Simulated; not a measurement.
# F6SiKNa, a composed functional: a self-consistent calculation at fixed positions

Program: an electronic-structure code (development build), plane waves with its own PAW datasets. The cell is a crystal's, with a point defect. It was generated, and needn't be a real material.

## Input

Lengths are in Å, energies in eV and positions fractional. Keys for the starting density, mixing and convergence are left out.

```yaml
crystal:
  lattice:
    - [-0.002603, 3.836952, 3.836759]
    - [3.836092, -0.002176, 3.836331]
    - [3.835036, 3.835469, -0.00112]
  atoms:
    - { symbol: F, position: [0.788979, 0.206182, 0.209651] }
    - { symbol: F, position: [0.209069, 0.788973, 0.208825] }
    - { symbol: F, position: [0.205904, 0.794365, 0.790238] }
    - { symbol: F, position: [0.787374, 0.208873, 0.795346] }
    - { symbol: F, position: [0.211923, 0.202729, 0.792709] }
    - { symbol: F, position: [0.796771, 0.786494, 0.211364] }
    - { symbol: Si, position: [0.00602, 0.993509, 0.996608] }
    - { symbol: K, position: [0.251303, 0.25005, 0.250774] }
    - { symbol: Na, position: [0.751317, 0.751121, 0.745579] }
kpoints:
  mp_grid: { grid: [4, 4, 4], shift: [0.0, 0.0, 0.0] }
magnetization:
  spin_polarized: false
scf:
  occupations: { method: cold, width: 0.062 }
  lower_state_search: "off"
hamiltonian:
  pseudopotentials: { kind: paw }
  xc:
    exchange: { pbe: { weight: 1.0, kappa: 0.702, mu: 0.204 } }
    correlation: lda
basis:
  ecutwfc: 420
```

## Result

- Free energy: -8599.8987 eV per cell, -955.5443 eV per atom (its zero depends on the PAW datasets)
- Energy extrapolated to zero smearing: -8599.8987 eV per cell
- Valence electrons: 64
- k-points at the start of the run: 36
- Spin: not polarised

Electrons near each atom are the smooth valence density's integral over a sphere (radii in Å: F 0.96, Si 1.40, K 1.40, Na 1.40). The spheres may overlap, only waves up to 11 Å⁻¹ are summed, and the values aren't ionic charges.

| Atom | Electrons |
|---|---|
| F 1 | 6.88 |
| F 2 | 6.90 |
| F 3 | 6.92 |
| F 4 | 6.88 |
| F 5 | 6.89 |
| F 6 | 6.89 |
| Si 7 | 11.01 |
| K 8 | 7.89 |
| Na 9 | 8.13 |

Long-wave Fourier components of the smooth valence density, as its integral over the cell times exp(-iG·r), in electrons:

| h k l | d, Å | Re | Im |
|---|---|---|---|
| 1 0 0 | 4.432 | 11.6 | 0.82 |
| 0 1 0 | 4.432 | 11.8 | 1.04 |
| 0 0 1 | 4.430 | 11.4 | 0.79 |
| 1 1 1 | 4.428 | 12.2 | -0.79 |
| 1 0 1 | 3.837 | 2.06 | -0.36 |
| 1 1 0 | 3.837 | 2.14 | 0.49 |
| 0 1 1 | 3.837 | 2.14 | 0.17 |
| 1 -1 0 | 2.715 | 3.91 | -0.94 |
| 1 0 -1 | 2.714 | 3.92 | -0.05 |
| 0 1 -1 | 2.714 | 3.96 | -0.81 |
| 2 1 1 | 2.713 | 4.02 | 0.39 |
| 1 2 1 | 2.713 | 4.18 | -0.22 |
| 1 1 2 | 2.712 | 4.05 | -0.05 |
| 1 -1 1 | 2.315 | -1.41 | 2.00 |

This state isn't known to be the ground state.
